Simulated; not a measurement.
# NiHf7O16, r2SCAN: a self-consistent calculation at fixed positions

Program: an electronic-structure code (development build), plane waves with its own PAW datasets. The cell is a crystal's, with a point defect. It was generated, and needn't be a real material.

## Input

Lengths are in Å, energies in eV and positions fractional. Keys for the starting density, mixing and convergence are left out.

```yaml
crystal:
  lattice:
    - [0.0, 5.07441219, 5.07441219]
    - [5.07441219, 0.0, 5.07441219]
    - [5.07441219, 5.07441219, 0.0]
  atoms:
    - { symbol: Ni, position: [0.0, 0.0, 0.0], spin: 3.0 }
    - { symbol: Hf, position: [0.0, 0.0, 0.5] }
    - { symbol: Hf, position: [0.0, 0.5, 0.0] }
    - { symbol: Hf, position: [0.0, 0.5, 0.5] }
    - { symbol: Hf, position: [0.5, 0.0, 0.0] }
    - { symbol: Hf, position: [0.5, 0.0, 0.5] }
    - { symbol: Hf, position: [0.5, 0.5, 0.0] }
    - { symbol: Hf, position: [0.5, 0.5, 0.5] }
    - { symbol: O, position: [0.128766726, 0.128766726, 0.128766726] }
    - { symbol: O, position: [0.128766726, 0.128766726, 0.613699821] }
    - { symbol: O, position: [0.128766726, 0.613699821, 0.128766726] }
    - { symbol: O, position: [0.125, 0.625, 0.625] }
    - { symbol: O, position: [0.613699821, 0.128766726, 0.128766726] }
    - { symbol: O, position: [0.625, 0.125, 0.625] }
    - { symbol: O, position: [0.625, 0.625, 0.125] }
    - { symbol: O, position: [0.625, 0.625, 0.625] }
    - { symbol: O, position: [0.375, 0.375, 0.375] }
    - { symbol: O, position: [0.375, 0.375, 0.875] }
    - { symbol: O, position: [0.375, 0.875, 0.375] }
    - { symbol: O, position: [0.386300179, 0.871233274, 0.871233274] }
    - { symbol: O, position: [0.875, 0.375, 0.375] }
    - { symbol: O, position: [0.871233274, 0.386300179, 0.871233274] }
    - { symbol: O, position: [0.871233274, 0.871233274, 0.386300179] }
    - { symbol: O, position: [0.871233274, 0.871233274, 0.871233274] }
kpoints:
  mp_grid: { grid: [3, 3, 3], shift: [0.0, 0.0, 0.0] }
magnetization:
  spin_polarized: true
scf:
  occupations: { method: fermi_dirac }
hamiltonian:
  pseudopotentials: { kind: paw }
  xc: r2scan
basis:
  ecutwfc: 500
total_charge: -1
```

## Result

- Free energy: -125095.7039 eV per cell, -5212.3210 eV per atom (its zero depends on the PAW datasets)
- Energy extrapolated to zero smearing: -125095.6967 eV per cell
- Valence electrons: 297
- k-points at the start of the run: 4
- Spin: collinear

Electrons near each atom are the smooth valence density's integral over a sphere (radii in Å: Ni 1.38, Hf 1.40, O 0.95). The spheres may overlap, only waves up to 11 Å⁻¹ are summed, and the values aren't ionic charges. The spin moments are the program's own, from other spheres that don't overlap.

| Atom | Electrons | Spin moment, μB |
|---|---|---|
| Ni 1 | 16.97 | 1.90 |
| Hf 2 | 24.16 | 0.00 |
| Hf 3 | 24.16 | 0.00 |
| Hf 4 | 24.16 | 0.00 |
| Hf 5 | 24.16 | 0.00 |
| Hf 6 | 24.16 | 0.00 |
| Hf 7 | 24.16 | 0.00 |
| Hf 8 | 24.10 | 0.01 |
| O 9 | 5.80 | 0.12 |
| O 10 | 5.80 | 0.12 |
| O 11 | 5.80 | 0.12 |
| O 12 | 5.87 | 0.02 |
| O 13 | 5.80 | 0.12 |
| O 14 | 5.87 | 0.02 |
| O 15 | 5.87 | 0.02 |
| O 16 | 5.87 | 0.02 |
| O 17 | 5.87 | 0.02 |
| O 18 | 5.87 | 0.02 |
| O 19 | 5.87 | 0.02 |
| O 20 | 5.80 | 0.12 |
| O 21 | 5.87 | 0.02 |
| O 22 | 5.80 | 0.12 |
| O 23 | 5.80 | 0.12 |
| O 24 | 5.80 | 0.12 |

Long-wave Fourier components of the smooth valence density, as its integral over the cell times exp(-iG·r), in electrons:

| h k l | d, Å | Re | Im |
|---|---|---|---|
| 0 0 1 | 5.859 | -7.52 | 0.00 |
| 0 1 0 | 5.859 | -7.52 | 0.00 |
| 1 0 0 | 5.859 | -7.52 | 0.00 |
| 1 1 1 | 5.859 | -7.52 | 0.00 |
| 0 1 1 | 5.074 | -8.12 | 0.00 |
| 1 0 1 | 5.074 | -8.12 | 0.00 |
| 1 1 0 | 5.074 | -8.12 | 0.00 |
| 0 1 -1 | 3.588 | -4.69 | 0.00 |
| 1 0 -1 | 3.588 | -4.69 | 0.00 |
| 1 1 2 | 3.588 | -4.69 | 0.00 |
| 1 2 1 | 3.588 | -4.69 | 0.00 |
| 1 -1 0 | 3.588 | -4.69 | 0.00 |
| 2 1 1 | 3.588 | -4.69 | 0.00 |
| 0 1 2 | 3.060 | -4.27 | 0.00 |

This state isn't known to be the ground state.
